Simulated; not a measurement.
# Tm2N2, LDA +U: a self-consistent calculation at fixed positions

Program: an electronic-structure code (development build), plane waves with its own PAW datasets. The cell is a known structure type with other elements put in, at an estimated volume. It was generated, and needn't be a real material.

## Input

Lengths are in Å, energies in eV and positions fractional. Keys for the starting density, mixing and convergence are left out.

```yaml
crystal:
  lattice:
    - [4.85118595, 2.42559297, 2.42559297]
    - [2.42559297, 4.85118595, 2.42559297]
    - [2.42559297, 2.42559297, 4.85118595]
  atoms:
    - { symbol: Tm, position: [0.0, 0.0, 0.0], spin: 2.0 }
    - { symbol: Tm, position: [0.5, 0.5, 0.5], spin: -2.0 }
    - { symbol: "N", position: [0.25, 0.25, 0.25] }
    - { symbol: "N", position: [0.75, 0.75, 0.75] }
kpoints:
  mp_grid: { grid: [6, 6, 6], shift: [0.5, 0.5, 0.5] }
magnetization:
  spin_polarized: true
scf:
  occupations: { method: fermi_dirac, width: 0.0571 }
hamiltonian:
  pseudopotentials: { kind: paw }
  xc: lda
  hubbard:
    projectors: all-electron-ortho-atomic
    sites: [{ species: Tm, l: f, u_eff: 5.25 }]
basis:
  ecutwfc: 420
```

## Result

- Free energy: -26116.7553 eV per cell, -6529.1888 eV per atom (its zero depends on the PAW datasets)
- Energy extrapolated to zero smearing: -26116.7546 eV per cell
- Valence electrons: 56
- k-points at the start of the run: 108 (the crystal's symmetry wasn't imposed)
- Spin: collinear
- Total spin moment of the cell: about 0.0 μB

Electrons near each atom are the smooth valence density's integral over a sphere (radii in Å: Tm 1.40, N 1.02). The spheres may overlap, only waves up to 11 Å⁻¹ are summed, and the values aren't ionic charges. The spin moments are the program's own, from other spheres that don't overlap.

| Atom | Electrons | Spin moment, μB |
|---|---|---|
| Tm 1 | 20.91 | 1.94 |
| Tm 2 | 20.91 | -1.94 |
| N 3 | 4.77 | 0.00 |
| N 4 | 4.77 | 0.00 |

Long-wave Fourier components of the smooth valence density, as its integral over the cell times exp(-iG·r), in electrons:

| h k l | d, Å | Re | Im |
|---|---|---|---|
| 0 1 1 | 2.801 | 23.4 | 0.00 |
| 1 0 1 | 2.801 | 23.4 | 0.00 |
| 1 1 0 | 2.801 | 23.4 | 0.00 |
| 2 2 2 | 2.801 | 23.4 | 0.00 |
| 1 1 2 | 2.426 | 32.7 | 0.00 |
| 2 1 1 | 2.426 | 32.7 | 0.00 |
| 1 2 1 | 2.426 | 32.7 | 0.00 |
| 0 1 -1 | 1.715 | 22.1 | 0.00 |
| 1 0 -1 | 1.715 | 22.1 | 0.00 |
| 1 -1 0 | 1.715 | 22.1 | 0.00 |
| 3 2 3 | 1.715 | 22.1 | 0.00 |
| 2 3 3 | 1.715 | 22.1 | 0.00 |
| 3 3 2 | 1.715 | 22.1 | 0.00 |
| 0 0 2 | 1.463 | 13.6 | 0.00 |

This state isn't known to be the ground state. An open f shell has many self-consistent states, and a run often ends in a higher one.
